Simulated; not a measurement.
# Cs2Cl6Re, a composed functional: a self-consistent calculation at fixed positions

Program: an electronic-structure code (development build), plane waves with its own PAW datasets. The cell is strained, with displaced atoms. It was generated, and needn't be a real material.

## Input

Lengths are in Å, energies in eV and positions fractional. Keys for the starting density, mixing and convergence are left out.

```yaml
crystal:
  lattice:
    - [-0.177032, 5.032543, 4.824113]
    - [5.000055, -0.135869, 4.78295]
    - [4.904973, 4.896298, -0.040787]
  atoms:
    - { symbol: Cs, position: [0.252785, 0.244599, 0.251363] }
    - { symbol: Cs, position: [0.748386, 0.747815, 0.754265] }
    - { symbol: Cl, position: [0.770805, 0.226988, 0.234821] }
    - { symbol: Cl, position: [0.232249, 0.765122, 0.232245] }
    - { symbol: Cl, position: [0.232218, 0.765416, 0.773327] }
    - { symbol: Cl, position: [0.771946, 0.236036, 0.769113] }
    - { symbol: Cl, position: [0.230525, 0.231866, 0.772486] }
    - { symbol: Cl, position: [0.771815, 0.761793, 0.230979] }
    - { symbol: Re, position: [0.99596, 0.000141, 0.004032] }
kpoints:
  mp_grid: { grid: [3, 3, 3], shift: [0.0, 0.0, 0.0] }
magnetization:
  spin_polarized: false
scf:
  occupations: { method: gaussian, width: 0.0238 }
  lower_state_search: "off"
hamiltonian:
  pseudopotentials: { kind: paw }
  xc: { exchange: r2scan, correlation: pbesol }
basis:
  ecutwfc: 500
```

## Result

- Free energy: -28818.0586 eV per cell, -3202.0065 eV per atom (its zero depends on the PAW datasets)
- Energy extrapolated to zero smearing: -28818.0541 eV per cell
- Valence electrons: 75
- k-points at the start of the run: 14
- Spin: not polarised

Electrons near each atom are the smooth valence density's integral over a sphere (radii in Å: Cs 1.40, Cl 1.28, Re 1.40). The spheres may overlap, only waves up to 11 Å⁻¹ are summed, and the values aren't ionic charges.

| Atom | Electrons |
|---|---|
| Cs 1 | 6.71 |
| Cs 2 | 6.71 |
| Cl 3 | 6.34 |
| Cl 4 | 6.33 |
| Cl 5 | 6.32 |
| Cl 6 | 6.34 |
| Cl 7 | 6.37 |
| Cl 8 | 6.37 |
| Re 9 | 13.90 |

Long-wave Fourier components of the smooth valence density, as the integral over the cell of the density times exp(-iG·r), in electrons:

| h k l | d, Å | Re | Im |
|---|---|---|---|
| 1 0 0 | 5.862 | 16.7 | 0.24 |
| 0 1 0 | 5.796 | 16.1 | 0.06 |
| 0 0 1 | 5.660 | 16.6 | -0.36 |
| 1 1 1 | 5.597 | 16.3 | -0.07 |
| 0 1 1 | 5.035 | 11.3 | -0.35 |
| 1 0 1 | 5.027 | 11.3 | -0.15 |
| 1 1 0 | 4.823 | 11.3 | -0.10 |
| 1 -1 0 | 3.658 | 9.50 | 0.16 |
| 1 0 -1 | 3.512 | 9.21 | 0.35 |
| 0 1 -1 | 3.481 | 8.97 | 0.70 |
| 2 1 1 | 3.479 | 9.10 | 0.38 |
| 1 1 2 | 3.465 | 9.01 | 0.07 |
| 1 2 1 | 3.454 | 8.87 | -0.30 |
| 1 -1 -1 | 3.083 | 7.90 | 0.43 |

This state isn't known to be the ground state.
